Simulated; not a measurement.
# As2Mn2Yb, r2SCAN +U: a self-consistent calculation at fixed positions

Program: an electronic-structure code (development build), plane waves with its own PAW datasets. The cell matches entry 1525186 of the Crystallography Open Database, at 1.048 times its volume per atom.

## Input

Lengths are in Å, energies in eV and positions fractional. Keys for the starting density, mixing and convergence are left out.

```yaml
crystal:
  lattice:
    - [4.2925683, 0.0, 0.0]
    - [-2.14628415, 3.71746979, 0.0]
    - [0.0, 0.0, 7.07369751]
  atoms:
    - { symbol: As, position: [0.3333, 0.6667, 0.26] }
    - { symbol: As, position: [0.6667, 0.3333, 0.74] }
    - { symbol: Mn, position: [0.3333, 0.6667, 0.62] }
    - { symbol: Mn, position: [0.6667, 0.3333, 0.38] }
    - { symbol: Yb, position: [0.0, 0.0, 0.0] }
kpoints:
  mp_grid: { grid: [5, 5, 3], shift: [0.0, 0.0, 0.5] }
magnetization:
  spin_polarized: true
scf:
  occupations: { method: fermi_dirac }
hamiltonian:
  pseudopotentials: { kind: paw }
  xc: r2scan
  hubbard:
    projectors: all-electron-ortho-atomic
    sites: [{ species: Mn, l: d, u_eff: 2.67 }]
basis:
  ecutwfc: 500
```

## Result

- Free energy: -31346.1961 eV per cell, -6269.2392 eV per atom (its zero depends on the PAW datasets)
- Energy extrapolated to zero smearing: -31346.1585 eV per cell
- Valence electrons: 84
- k-points at the start of the run: 38 (the crystal's symmetry wasn't imposed)
- Spin: collinear
- Total spin moment of the cell: about 0.0 μB

Electrons near each atom are the smooth valence density's integral over a sphere (radii in Å: As 1.40, Mn 1.40, Yb 1.40). The spheres may overlap, only waves up to 11 Å⁻¹ are summed, and the values aren't ionic charges. The spin moments are the program's own, from other spheres that don't overlap.

| Atom | Electrons | Spin moment, μB |
|---|---|---|
| As 1 | 14.33 | 0.01 |
| As 2 | 14.33 | -0.01 |
| Mn 3 | 14.03 | 4.32 |
| Mn 4 | 14.03 | -4.32 |
| Yb 5 | 21.98 | 0.00 |

Long-wave Fourier components of the smooth valence density, as its integral over the cell times exp(-iG·r), in electrons:

| h k l | d, Å | Re | Im |
|---|---|---|---|
| 0 0 1 | 7.074 | 0.14 | 0.00 |
| 1 0 0 | 3.717 | -4.64 | 0.00 |
| 1 -1 0 | 3.717 | -4.67 | 0.00 |
| 0 1 0 | 3.717 | -4.64 | 0.00 |
| 0 0 2 | 3.537 | -2.86 | 0.00 |
| 1 0 1 | 3.291 | 20.1 | 0.00 |
| 1 0 -1 | 3.291 | 31.6 | 0.00 |
| 1 -1 1 | 3.291 | 31.6 | 0.00 |
| 1 -1 -1 | 3.291 | 20.2 | 0.00 |
| 0 1 1 | 3.291 | 31.6 | 0.00 |
| 0 1 -1 | 3.291 | 20.1 | 0.00 |
| 1 0 2 | 2.562 | 9.11 | 0.00 |
| 1 0 -2 | 2.562 | 37.3 | 0.00 |
| 1 -1 2 | 2.562 | 37.3 | 0.00 |

This state isn't known to be the ground state.
